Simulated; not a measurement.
# BaSnP2O8, r2SCAN: a self-consistent calculation at fixed positions

Program: an electronic-structure code (development build), plane waves with its own PAW datasets. The cell is disordered. It was generated, and needn't be a real material.

## Input

Lengths are in Å, energies in eV and positions fractional. Keys for the starting density, mixing and convergence are left out.

```yaml
crystal:
  lattice:
    - [5.685579, -0.189782, -0.465829]
    - [1.03969, 5.532731, -0.853275]
    - [-0.968348, 0.841876, 5.775155]
  atoms:
    - { symbol: Ba, position: [0.580506, 0.391037, 0.572119] }
    - { symbol: Sn, position: [0.817195, 0.675263, 0.097554] }
    - { symbol: P, position: [0.400059, 0.935349, 0.776278] }
    - { symbol: P, position: [0.277897, 0.486791, 0.031597] }
    - { symbol: O, position: [0.844576, 0.90673, 0.759101] }
    - { symbol: O, position: [0.719856, 0.100325, 0.006111] }
    - { symbol: O, position: [0.035052, 0.547622, 0.492436] }
    - { symbol: O, position: [0.149023, 0.882594, 0.000306] }
    - { symbol: O, position: [0.034232, 0.893675, 0.527343] }
    - { symbol: O, position: [0.011995, 0.241657, 0.158271] }
    - { symbol: O, position: [0.257504, 0.820215, 0.328798] }
    - { symbol: O, position: [0.131183, 0.283798, 0.714421] }
kpoints:
  mp_grid: { grid: [4, 3, 3], shift: [0.0, 0.0, 0.0] }
magnetization:
  spin_polarized: false
scf:
  occupations: { method: tetrahedron }
  lower_state_search: "off"
hamiltonian:
  pseudopotentials: { kind: paw }
  xc: r2scan
basis:
  ecutwfc: 500
```

## Result

- Free energy: -18043.4306 eV per cell, -1503.6192 eV per atom (its zero depends on the PAW datasets)
- Valence electrons: 82
- k-points at the start of the run: 19
- Spin: not polarised

Electrons near each atom are the smooth valence density's integral over a sphere (radii in Å: Ba 1.40, Sn 1.40, P 1.39, O 0.95). The spheres may overlap, only waves up to 11 Å⁻¹ are summed, and the values aren't ionic charges.

| Atom | Electrons |
|---|---|
| Ba 1 | 7.29 |
| Sn 2 | 11.94 |
| P 3 | 3.93 |
| P 4 | 3.93 |
| O 5 | 5.34 |
| O 6 | 5.37 |
| O 7 | 5.33 |
| O 8 | 5.31 |
| O 9 | 5.27 |
| O 10 | 5.28 |
| O 11 | 5.33 |
| O 12 | 5.36 |

Long-wave Fourier components of the smooth valence density, as its integral over the cell times exp(-iG·r), in electrons:

| h k l | d, Å | Re | Im |
|---|---|---|---|
| 0 0 1 | 5.732 | 6.84 | 1.06 |
| 0 1 0 | 5.619 | 2.77 | 9.47 |
| 1 0 0 | 5.461 | 20.2 | 1.43 |
| 1 0 -1 | 4.549 | 1.32 | 12.9 |
| 1 1 0 | 4.266 | 1.38 | 4.13 |
| 0 1 1 | 4.017 | 12.7 | 7.65 |
| 0 1 -1 | 4.008 | -0.56 | -3.25 |
| 1 1 -1 | 3.783 | 0.59 | -0.28 |
| 1 -1 0 | 3.640 | 3.48 | -6.23 |
| 1 0 1 | 3.544 | 0.37 | 5.77 |
| 1 -1 -1 | 3.331 | 7.18 | -1.94 |
| 1 1 1 | 3.149 | -11.6 | -1.97 |
| 1 -1 1 | 2.867 | -0.93 | 9.78 |
| 0 0 2 | 2.866 | 9.00 | -12.8 |

This state isn't known to be the ground state.
